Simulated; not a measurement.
# C2Rb2Pt, a composed functional: a self-consistent calculation at fixed positions

Program: an electronic-structure code (development build), plane waves with its own PAW datasets. The cell is a known structure type with other elements put in, at an estimated volume. It was generated, and needn't be a real material.

## Input

Lengths are in Å, energies in eV and positions fractional. Keys for the starting density, mixing and convergence are left out.

```yaml
crystal:
  lattice:
    - [5.661479, 0.0, 0.0]
    - [-2.830739, 4.902985, 0.0]
    - [0.0, 0.0, 5.258546]
  atoms:
    - { symbol: C, position: [0.0, 0.0, 0.3795] }
    - { symbol: C, position: [0.0, 0.0, 0.6205] }
    - { symbol: Rb, position: [0.3333, 0.6667, 0.2683] }
    - { symbol: Rb, position: [0.6667, 0.3333, 0.7317] }
    - { symbol: Pt, position: [0.0, 0.0, 0.0] }
kpoints:
  mp_grid: { grid: [2, 2, 2], shift: [0, 0, 0] }
magnetization:
  spin_polarized: false
scf:
  occupations: { method: fermi_dirac }
hamiltonian:
  pseudopotentials: { kind: paw }
  xc:
    exchange: pbe
    correlation: pbe
    exx: { coeff: 0.377, omega: 0.306 }
basis:
  ecutwfc: 420
```

## Result

The hybrid ran on the mesh above. Its free energy and density were then corrected to a 4×4×4 mesh, by adding the change that a PBE run showed between the two meshes.

- Free energy: -19570.7010 eV per cell, -3914.1402 eV per atom (its zero depends on the PAW datasets)
- Valence electrons: 44
- k-points at the start of the run: 6
- Spin: not polarised

Electrons near each atom are the smooth valence density's integral over a sphere (radii in Å: C 1.06, Rb 1.40, Pt 1.40). The spheres may overlap, only waves up to 11 Å⁻¹ are summed, and the values aren't ionic charges.

| Atom | Electrons |
|---|---|
| C 1 | 4.29 |
| C 2 | 4.29 |
| Rb 3 | 7.46 |
| Rb 4 | 7.46 |
| Pt 5 | 17.29 |

Long-wave Fourier components of the smooth valence density, as its integral over the cell times exp(-iG·r), in electrons:

| h k l | d, Å | Re | Im |
|---|---|---|---|
| 0 0 1 | 5.258 | 8.80 | 0.00 |
| 0 1 0 | 4.903 | 15.3 | 0.00 |
| 1 0 0 | 4.903 | 15.3 | 0.00 |
| 1 -1 0 | 4.903 | 15.3 | 0.00 |
| 0 1 1 | 3.586 | 18.0 | 0.00 |
| 0 1 -1 | 3.586 | 0.36 | 0.00 |
| 1 0 1 | 3.586 | 0.36 | 0.00 |
| 1 0 -1 | 3.586 | 18.0 | 0.00 |
| 1 -1 1 | 3.586 | 18.0 | 0.00 |
| 1 -1 -1 | 3.586 | 0.36 | 0.00 |
| 1 1 0 | 2.831 | 22.1 | 0.00 |
| 2 -1 0 | 2.831 | 22.1 | 0.00 |
| 1 -2 0 | 2.831 | 22.1 | 0.00 |
| 0 0 2 | 2.629 | 3.18 | 0.00 |

This state isn't known to be the ground state.
